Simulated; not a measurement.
# SnAs2S5SeK2, revPBE: a self-consistent calculation at fixed positions

Program: an electronic-structure code (development build), plane waves with its own PAW datasets. The cell is a crystal's, with a point defect. It was generated, and needn't be a real material.

## Input

Lengths are in Å, energies in eV and positions fractional. Keys for the starting density, mixing and convergence are left out.

```yaml
crystal:
  lattice:
    - [3.409487, 5.933504, -0.028207]
    - [-3.414978, 5.936675, -0.02725]
    - [-0.001026, -0.03434, 7.356843]
  atoms:
    - { symbol: Sn, position: [0.996954, 0.003555, 0.00954] }
    - { symbol: As, position: [0.341628, 0.321109, 0.077257] }
    - { symbol: As, position: [0.666915, 0.660799, 0.929816] }
    - { symbol: S, position: [0.111452, 0.229862, 0.232487] }
    - { symbol: S, position: [0.655478, 0.119334, 0.226878] }
    - { symbol: S, position: [0.214985, 0.661282, 0.222937] }
    - { symbol: S, position: [0.879662, 0.786614, 0.770107] }
    - { symbol: Se, position: [0.334145, 0.885203, 0.773452] }
    - { symbol: S, position: [0.771885, 0.338268, 0.777107] }
    - { symbol: K, position: [0.323074, 0.337186, 0.605838] }
    - { symbol: K, position: [0.665205, 0.67264, 0.38864] }
kpoints:
  mp_grid: { grid: [3, 3, 3], shift: [0.5, 0.5, 0.0] }
magnetization:
  spin_polarized: false
scf:
  occupations: { method: gaussian, width: 0.0479 }
  lower_state_search: "off"
hamiltonian:
  pseudopotentials: { kind: paw }
  xc: revpbe
basis:
  ecutwfc: 420
```

## Result

- Free energy: -28835.2395 eV per cell, -2621.3854 eV per atom (its zero depends on the PAW datasets)
- Energy extrapolated to zero smearing: -28835.2395 eV per cell
- Valence electrons: 108
- k-points at the start of the run: 14
- Spin: not polarised

Electrons near each atom are the smooth valence density's integral over a sphere (radii in Å: Sn 1.40, As 1.40, S 1.32, Se 1.40, K 1.40). The spheres may overlap, only waves up to 11 Å⁻¹ are summed, and the values aren't ionic charges.

| Atom | Electrons |
|---|---|
| Sn 1 | 12.13 |
| As 2 | 14.20 |
| As 3 | 14.13 |
| S 4 | 5.33 |
| S 5 | 5.40 |
| S 6 | 5.32 |
| S 7 | 5.27 |
| Se 8 | 15.11 |
| S 9 | 5.33 |
| K 10 | 7.82 |
| K 11 | 7.81 |

Long-wave Fourier components of the smooth valence density, as its integral over the cell times exp(-iG·r), in electrons:

| h k l | d, Å | Re | Im |
|---|---|---|---|
| 0 0 1 | 7.357 | 30.8 | 8.03 |
| 1 1 0 | 5.935 | -3.56 | -9.24 |
| 0 1 0 | 5.919 | 2.58 | 5.31 |
| 1 0 0 | 5.914 | -9.98 | -7.71 |
| 1 1 -1 | 4.640 | -11.6 | -4.11 |
| 0 1 -1 | 4.621 | 21.5 | -5.94 |
| 1 0 -1 | 4.620 | 4.58 | 4.53 |
| 0 1 1 | 4.602 | -8.53 | 6.51 |
| 1 0 1 | 4.598 | 2.90 | -4.67 |
| 1 1 1 | 4.598 | 24.0 | 0.35 |
| 0 0 2 | 3.678 | -3.44 | 1.08 |
| 1 2 0 | 3.424 | 41.1 | -3.66 |
| 2 1 0 | 3.421 | 26.3 | 3.58 |
| 1 -1 0 | 3.412 | 26.0 | -3.52 |

This state isn't known to be the ground state.
